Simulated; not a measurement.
# LiBi, PBE: a self-consistent calculation at fixed positions

Program: an electronic-structure code (development build), plane waves with its own PAW datasets. The cell is a known structure type with other elements put in, at an estimated volume. It was generated, and needn't be a real material.

## Input

Lengths are in Å, energies in eV and positions fractional. Keys for the starting density, mixing and convergence are left out.

```yaml
crystal:
  lattice:
    - [3.59673, 0.0, 0.0]
    - [0.0, 3.59673, 0.0]
    - [0.0, 0.0, 3.59673]
  atoms:
    - { symbol: Li, position: [0.0, 0.0, 0.0] }
    - { symbol: Bi, position: [0.5, 0.5, 0.5] }
kpoints:
  mp_grid: { grid: [5, 5, 5], shift: [0.5, 0.5, 0.5] }
magnetization:
  spin_polarized: false
scf:
  occupations: { method: fermi_dirac }
  lower_state_search: "off"
hamiltonian:
  pseudopotentials: { kind: paw }
  xc: pbe
basis:
  ecutwfc: 420
```

## Result

- Free energy: -12601.9876 eV per cell, -6300.9938 eV per atom (its zero depends on the PAW datasets)
- Energy extrapolated to zero smearing: -12601.9779 eV per cell
- Valence electrons: 18
- k-points at the start of the run: 10
- Spin: not polarised

Electrons near each atom are the smooth valence density's integral over a sphere (radii in Å: Li 1.40, Bi 1.40). The spheres may overlap, only waves up to 11 Å⁻¹ are summed, and the values aren't ionic charges.

| Atom | Electrons |
|---|---|
| Li 1 | 2.57 |
| Bi 2 | 12.83 |

Long-wave Fourier components of the smooth valence density, as its integral over the cell times exp(-iG·r), in electrons:

| h k l | d, Å | Re | Im |
|---|---|---|---|
| 0 0 1 | 3.597 | -7.38 | 0.00 |
| 0 1 0 | 3.597 | -7.38 | 0.00 |
| 1 0 0 | 3.597 | -7.38 | 0.00 |
| 0 1 1 | 2.543 | 8.07 | 0.00 |
| 0 1 -1 | 2.543 | 8.07 | 0.00 |
| 1 0 1 | 2.543 | 8.07 | 0.00 |
| 1 0 -1 | 2.543 | 8.07 | 0.00 |
| 1 1 0 | 2.543 | 8.07 | 0.00 |
| 1 -1 0 | 2.543 | 8.07 | 0.00 |
| 1 1 1 | 2.077 | -3.14 | 0.00 |
| 1 1 -1 | 2.077 | -3.14 | 0.00 |
| 1 -1 1 | 2.077 | -3.14 | 0.00 |
| 1 -1 -1 | 2.077 | -3.14 | 0.00 |
| 0 0 2 | 1.798 | 4.93 | 0.00 |

This state isn't known to be the ground state.
